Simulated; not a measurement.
# Cl10Cd2, r2SCAN: a self-consistent calculation at fixed positions

Program: an electronic-structure code (development build), plane waves with its own PAW datasets. The cell is a known structure type with other elements put in, at an estimated volume. It was generated, and needn't be a real material.

## Input

Lengths are in Å, energies in eV and positions fractional. Keys for the starting density, mixing and convergence are left out.

```yaml
crystal:
  lattice:
    - [3.960956, 5.640759, 0.0]
    - [3.960956, -5.640759, 0.0]
    - [2.206655, 0.0, -8.011209]
  atoms:
    - { symbol: Cl, position: [0.2885, 0.7115, 0.75] }
    - { symbol: Cl, position: [0.7115, 0.2885, 0.25] }
    - { symbol: Cl, position: [0.3818, 0.2544, 0.6635] }
    - { symbol: Cl, position: [0.7456, 0.6182, 0.8365] }
    - { symbol: Cl, position: [0.6182, 0.7456, 0.3365] }
    - { symbol: Cl, position: [0.2544, 0.3818, 0.1635] }
    - { symbol: Cl, position: [0.1234, 0.8654, 0.4376] }
    - { symbol: Cl, position: [0.1346, 0.8766, 0.0624] }
    - { symbol: Cl, position: [0.8766, 0.1346, 0.5624] }
    - { symbol: Cl, position: [0.8654, 0.1234, 0.9376] }
    - { symbol: Cd, position: [0.0717, 0.9283, 0.75] }
    - { symbol: Cd, position: [0.9283, 0.0717, 0.25] }
kpoints:
  mp_grid: { grid: [3, 3, 3], shift: [0.0, 0.0, 0.5] }
magnetization:
  spin_polarized: false
scf:
  occupations: { method: methfessel_paxton, width: 0.0134 }
  lower_state_search: "off"
hamiltonian:
  pseudopotentials: { kind: paw }
  xc: r2scan
basis:
  ecutwfc: 500
```

## Result

- Free energy: -27372.6516 eV per cell, -2281.0543 eV per atom (its zero depends on the PAW datasets)
- Energy extrapolated to zero smearing: -27372.6514 eV per cell
- Valence electrons: 110
- k-points at the start of the run: 10
- Spin: not polarised

Electrons near each atom are the smooth valence density's integral over a sphere (radii in Å: Cl 1.28, Cd 1.40). The spheres may overlap, only waves up to 11 Å⁻¹ are summed, and the values aren't ionic charges.

| Atom | Electrons |
|---|---|
| Cl 1 | 5.99 |
| Cl 2 | 5.99 |
| Cl 3 | 6.04 |
| Cl 4 | 6.04 |
| Cl 5 | 6.04 |
| Cl 6 | 6.04 |
| Cl 7 | 6.01 |
| Cl 8 | 6.01 |
| Cl 9 | 6.01 |
| Cl 10 | 6.01 |
| Cd 11 | 18.72 |
| Cd 12 | 18.72 |

Long-wave Fourier components of the smooth valence density, as its integral over the cell times exp(-iG·r), in electrons:

| h k l | d, Å | Re | Im |
|---|---|---|---|
| 0 1 0 | 6.324 | 36.5 | 0.00 |
| 1 0 0 | 6.324 | 36.5 | 0.00 |
| 1 -1 0 | 5.641 | 26.3 | 0.00 |
| 0 1 1 | 5.599 | -20.3 | 0.00 |
| 1 0 1 | 5.599 | 20.3 | 0.00 |
| 1 -1 1 | 4.612 | 25.8 | 0.00 |
| 1 -1 -1 | 4.612 | -25.8 | 0.00 |
| 0 1 -1 | 4.505 | 12.3 | 0.00 |
| 1 0 -1 | 4.505 | -12.3 | 0.00 |
| 0 0 2 | 4.006 | -35.9 | 0.00 |
| 1 1 0 | 3.819 | 44.9 | 0.00 |
| 0 1 2 | 3.781 | -26.8 | 0.00 |
| 1 0 2 | 3.781 | -26.8 | 0.00 |
| 1 -2 0 | 3.374 | -2.86 | 0.00 |

This state isn't known to be the ground state.
